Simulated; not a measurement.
# PbNiF6, PBE: a self-consistent calculation at fixed positions

Program: an electronic-structure code (development build), plane waves with its own PAW datasets. The cell is disordered. It was generated, and needn't be a real material.

## Input

Lengths are in Å, energies in eV and positions fractional. Keys for the starting density, mixing and convergence are left out.

```yaml
crystal:
  lattice:
    - [5.068197, -0.039502, 0.316635]
    - [-0.807862, 4.553199, 0.422332]
    - [-0.206133, 0.343451, 5.098388]
  atoms:
    - { symbol: Pb, position: [0.087975, 0.931584, 0.627013] }
    - { symbol: Ni, position: [0.264153, 0.372014, 0.057835] }
    - { symbol: F, position: [0.598067, 0.87229, 0.956684] }
    - { symbol: F, position: [0.893329, 0.604161, 0.247404] }
    - { symbol: F, position: [0.558225, 0.769441, 0.481846] }
    - { symbol: F, position: [0.614026, 0.203544, 0.626432] }
    - { symbol: F, position: [0.761461, 0.442575, 0.909421] }
    - { symbol: F, position: [0.775527, 0.116794, 0.224652] }
kpoints:
  mp_grid: { grid: [4, 4, 4], shift: [0.0, 0.5, 0.0] }
magnetization:
  spin_polarized: false
scf:
  occupations: { method: fermi_dirac }
  lower_state_search: "off"
hamiltonian:
  pseudopotentials: { kind: paw }
  xc: pbe
basis:
  ecutwfc: 420
```

## Result

- Free energy: -22580.9937 eV per cell, -2822.6242 eV per atom (its zero depends on the PAW datasets)
- Energy extrapolated to zero smearing: -22580.7153 eV per cell
- Valence electrons: 74
- k-points at the start of the run: 32
- Spin: not polarised

Electrons near each atom are the smooth valence density's integral over a sphere (radii in Å: Pb 1.40, Ni 1.38, F 0.96). The spheres may overlap, only waves up to 11 Å⁻¹ are summed, and the values aren't ionic charges.

| Atom | Electrons |
|---|---|
| Pb 1 | 11.61 |
| Ni 2 | 16.60 |
| F 3 | 6.48 |
| F 4 | 6.50 |
| F 5 | 6.50 |
| F 6 | 6.46 |
| F 7 | 6.48 |
| F 8 | 6.45 |

Long-wave Fourier components of the smooth valence density, as its integral over the cell times exp(-iG·r), in electrons:

| h k l | d, Å | Re | Im |
|---|---|---|---|
| 0 0 1 | 5.038 | 9.23 | -1.83 |
| 1 0 0 | 4.993 | -2.06 | 5.72 |
| 0 1 0 | 4.505 | -0.94 | -4.68 |
| 1 -1 0 | 3.695 | 4.67 | 4.13 |
| 0 1 1 | 3.684 | -18.9 | -3.42 |
| 1 0 1 | 3.642 | -0.85 | -9.45 |
| 1 0 -1 | 3.458 | -2.49 | -2.46 |
| 1 -1 -1 | 3.135 | -5.07 | 12.4 |
| 0 1 -1 | 3.106 | -13.9 | -19.6 |
| 1 1 0 | 3.078 | -6.81 | 6.46 |
| 1 -1 1 | 2.845 | 15.7 | 8.92 |
| 1 1 1 | 2.819 | -8.78 | 17.0 |
| 0 0 2 | 2.519 | 10.4 | -12.8 |
| 2 0 0 | 2.496 | -11.7 | -8.76 |

This state isn't known to be the ground state.
